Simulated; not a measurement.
# Dy2Cd9P, r2SCAN: a self-consistent calculation at fixed positions

Program: an electronic-structure code (development build), plane waves with its own PAW datasets. The cell is a crystal's, with a point defect. It was generated, and needn't be a real material.

## Input

Lengths are in Å, energies in eV and positions fractional. Keys for the starting density, mixing and convergence are left out.

```yaml
crystal:
  lattice:
    - [2.936793, 5.389198, 0.071254]
    - [-2.901202, 5.368649, 0.007684]
    - [0.098662, 0.070733, 9.359817]
  atoms:
    - { symbol: Dy, position: [0.001634, 0.999312, 0.996961] }
    - { symbol: Dy, position: [0.006079, 0.99826, 0.503379] }
    - { symbol: Cd, position: [0.503321, 0.491077, 0.248155] }
    - { symbol: P, position: [0.50263, 0.49663, 0.750682] }
    - { symbol: Cd, position: [0.487802, 0.009996, 0.255743] }
    - { symbol: Cd, position: [0.500242, 0.007157, 0.747748] }
    - { symbol: Cd, position: [0.004676, 0.500739, 0.249133] }
    - { symbol: Cd, position: [0.99854, 0.498521, 0.750995] }
    - { symbol: Cd, position: [0.340154, 0.328748, 0.004734] }
    - { symbol: Cd, position: [0.336338, 0.332733, 0.495918] }
    - { symbol: Cd, position: [0.668268, 0.660282, 0.000816] }
    - { symbol: Cd, position: [0.668853, 0.657464, 0.500562] }
kpoints:
  mp_grid: { grid: [4, 4, 2], shift: [0.5, 0.5, 0.0] }
magnetization:
  spin_polarized: false
scf:
  occupations: { method: fermi_dirac }
  lower_state_search: standard
hamiltonian:
  pseudopotentials: { kind: paw }
  xc: r2scan
total_charge: 2
basis:
  ecutwfc: 500
```

## Result

- Free energy: -96426.3745 eV per cell, -8035.5312 eV per atom (its zero depends on the PAW datasets)
- Energy extrapolated to zero smearing: -96425.9686 eV per cell
- Valence electrons: 223
- k-points at the start of the run: 16
- Spin: not polarised

Electrons near each atom are the smooth valence density's integral over a sphere (radii in Å: Dy 1.40, Cd 1.40, P 1.39). The spheres may overlap, only waves up to 11 Å⁻¹ are summed, and the values aren't ionic charges.

| Atom | Electrons |
|---|---|
| Dy 1 | 17.59 |
| Dy 2 | 17.59 |
| Cd 3 | 18.71 |
| P 4 | 4.11 |
| Cd 5 | 18.74 |
| Cd 6 | 18.69 |
| Cd 7 | 18.73 |
| Cd 8 | 18.70 |
| Cd 9 | 18.72 |
| Cd 10 | 18.73 |
| Cd 11 | 18.70 |
| Cd 12 | 18.70 |

Long-wave Fourier components of the smooth valence density, as its integral over the cell times exp(-iG·r), in electrons:

| h k l | d, Å | Re | Im |
|---|---|---|---|
| 0 0 1 | 9.357 | -0.49 | -14.9 |
| 1 1 0 | 5.378 | -48.4 | 0.53 |
| 1 0 0 | 5.144 | -22.8 | -1.27 |
| 0 1 0 | 5.116 | -23.3 | -3.88 |
| 1 1 1 | 4.693 | 1.88 | -11.9 |
| 0 0 2 | 4.679 | 11.7 | -0.09 |
| 1 1 -1 | 4.633 | -0.60 | 12.7 |
| 1 0 1 | 4.558 | -1.94 | 15.1 |
| 0 1 -1 | 4.511 | 1.09 | -14.5 |
| 0 1 1 | 4.467 | -2.32 | 14.2 |
| 1 0 -1 | 4.460 | 2.80 | -13.6 |
| 1 1 2 | 3.556 | 41.6 | -2.97 |
| 1 0 2 | 3.507 | 15.0 | 0.93 |
| 1 1 -2 | 3.504 | 41.4 | -1.20 |

This state isn't known to be the ground state.
